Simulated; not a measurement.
# SbAu2, r2SCAN: a self-consistent calculation at fixed positions

Program: an electronic-structure code (development build), plane waves with its own PAW datasets. The cell is a known structure type with other elements put in, at an estimated volume. It was generated, and needn't be a real material.

## Input

Lengths are in Å, energies in eV and positions fractional. Keys for the starting density, mixing and convergence are left out.

```yaml
crystal:
  lattice:
    - [0.0, 3.036063, 3.036063]
    - [3.036063, 0.0, 3.036063]
    - [3.036063, 3.036063, 0.0]
  atoms:
    - { symbol: Sb, position: [0.0, 0.0, 0.0] }
    - { symbol: Au, position: [0.25, 0.25, 0.25] }
    - { symbol: Au, position: [0.75, 0.75, 0.75] }
kpoints:
  mp_grid: { grid: [5, 5, 5], shift: [0.0, 0.0, 0.0] }
magnetization:
  spin_polarized: false
scf:
  occupations: { method: fermi_dirac, width: 0.1403 }
  lower_state_search: "off"
hamiltonian:
  pseudopotentials: { kind: paw }
  xc: r2scan
basis:
  ecutwfc: 500
```

## Result

- Free energy: -32824.7888 eV per cell, -10941.5963 eV per atom (its zero depends on the PAW datasets)
- Energy extrapolated to zero smearing: -32824.7564 eV per cell
- Valence electrons: 53
- k-points at the start of the run: 10
- Spin: not polarised

Electrons near each atom are the smooth valence density's integral over a sphere (radii in Å: Sb 1.40, Au 1.40). The spheres may overlap, only waves up to 11 Å⁻¹ are summed, and the values aren't ionic charges.

| Atom | Electrons |
|---|---|
| Sb 1 | 13.58 |
| Au 2 | 18.15 |
| Au 3 | 18.15 |

Long-wave Fourier components of the smooth valence density, as its integral over the cell times exp(-iG·r), in electrons:

| h k l | d, Å | Re | Im |
|---|---|---|---|
| 0 0 1 | 3.506 | 9.93 | 0.00 |
| 0 1 0 | 3.506 | 9.93 | 0.00 |
| 1 0 0 | 3.506 | 9.93 | 0.00 |
| 1 1 1 | 3.506 | 9.93 | 0.00 |
| 0 1 1 | 3.036 | -14.7 | 0.00 |
| 1 0 1 | 3.036 | -14.7 | 0.00 |
| 1 1 0 | 3.036 | -14.7 | 0.00 |
| 0 1 -1 | 2.147 | 22.2 | 0.00 |
| 1 0 -1 | 2.147 | 22.2 | 0.00 |
| 1 1 2 | 2.147 | 22.2 | 0.00 |
| 1 2 1 | 2.147 | 22.2 | 0.00 |
| 1 -1 0 | 2.147 | 22.2 | 0.00 |
| 2 1 1 | 2.147 | 22.2 | 0.00 |
| 0 1 2 | 1.831 | 5.19 | 0.00 |

This state isn't known to be the ground state.
